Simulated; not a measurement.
# Cu4O6K4, PBE +U: a self-consistent calculation at fixed positions

Program: an electronic-structure code (development build), plane waves with its own PAW datasets. The cell is a known structure type with other elements put in, at an estimated volume. It was generated, and needn't be a real material.

## Input

Lengths are in Å, energies in eV and positions fractional. Keys for the starting density, mixing and convergence are left out.

```yaml
crystal:
  lattice:
    - [6.00893524, 0.0, 0.0]
    - [0.0, 6.29547566, 0.0]
    - [-2.70351474, 0.0, 5.54303451]
  atoms:
    - { symbol: Cu, position: [0.33, 0.1243, 0.0676] }
    - { symbol: Cu, position: [0.67, 0.6243, 0.4324] }
    - { symbol: Cu, position: [0.67, 0.8757, 0.9324] }
    - { symbol: Cu, position: [0.33, 0.3757, 0.5676] }
    - { symbol: O, position: [0.3984, 0.3856, 0.2673] }
    - { symbol: O, position: [0.6016, 0.8856, 0.2327] }
    - { symbol: O, position: [0.6016, 0.6144, 0.7327] }
    - { symbol: O, position: [0.3984, 0.1144, 0.7673] }
    - { symbol: K, position: [0.1809, 0.8502, 0.4224] }
    - { symbol: K, position: [0.8191, 0.3502, 0.0776] }
    - { symbol: K, position: [0.8191, 0.1498, 0.5776] }
    - { symbol: K, position: [0.1809, 0.6498, 0.9224] }
    - { symbol: O, position: [0.0, 0.0, 0.0] }
    - { symbol: O, position: [0.0, 0.5, 0.5] }
kpoints:
  mp_grid: { grid: [4, 3, 3], shift: [0.0, 0.5, 0.5] }
magnetization:
  spin_polarized: true
scf:
  occupations: { method: fermi_dirac }
hamiltonian:
  pseudopotentials: { kind: paw }
  xc: pbe
  hubbard:
    projectors: all-electron-ortho-atomic
    sites: [{ species: Cu, l: d, u_eff: 3.22 }]
basis:
  ecutwfc: 420
```

## Result

- Free energy: -36049.7606 eV per cell, -2574.9829 eV per atom (its zero depends on the PAW datasets)
- Energy extrapolated to zero smearing: -36049.6252 eV per cell
- Valence electrons: 148
- k-points at the start of the run: 14
- Spin: collinear
- Total spin moment of the cell: about 3.5 μB

Electrons near each atom are the smooth valence density's integral over a sphere (radii in Å: Cu 1.40, O 0.95, K 1.40). The spheres may overlap, only waves up to 11 Å⁻¹ are summed, and the values aren't ionic charges. The spin moments are the program's own, from other spheres that don't overlap.

| Atom | Electrons | Spin moment, μB |
|---|---|---|
| Cu 1 | 18.70 | 0.39 |
| Cu 2 | 18.70 | 0.39 |
| Cu 3 | 18.70 | 0.39 |
| Cu 4 | 18.70 | 0.39 |
| O 5 | 5.55 | 0.30 |
| O 6 | 5.55 | 0.30 |
| O 7 | 5.55 | 0.30 |
| O 8 | 5.55 | 0.30 |
| K 9 | 7.95 | 0.00 |
| K 10 | 7.95 | 0.00 |
| K 11 | 7.95 | 0.00 |
| K 12 | 7.95 | 0.00 |
| O 13 | 5.59 | 0.29 |
| O 14 | 5.59 | 0.29 |

Long-wave Fourier components of the smooth valence density, as its integral over the cell times exp(-iG·r), in electrons:

| h k l | d, Å | Re | Im |
|---|---|---|---|
| 1 0 0 | 5.401 | -27.8 | 0.00 |
| 0 1 1 | 4.160 | 41.1 | 0.00 |
| 0 1 -1 | 4.160 | 41.1 | 0.00 |
| 1 1 0 | 4.099 | -29.5 | 0.00 |
| 1 -1 0 | 4.099 | 29.5 | 0.00 |
| 1 1 -1 | 3.991 | -2.83 | 0.00 |
| 1 -1 -1 | 3.991 | -2.83 | 0.00 |
| 0 2 0 | 3.148 | 5.80 | 0.00 |
| 1 0 -2 | 3.073 | 30.5 | 0.00 |
| 1 1 1 | 2.871 | -25.9 | 0.00 |
| 1 -1 1 | 2.871 | -25.9 | 0.00 |
| 0 0 2 | 2.772 | 39.4 | 0.00 |
| 1 1 -2 | 2.761 | -15.5 | 0.00 |
| 1 -1 -2 | 2.761 | 15.5 | 0.00 |

This state isn't known to be the ground state.
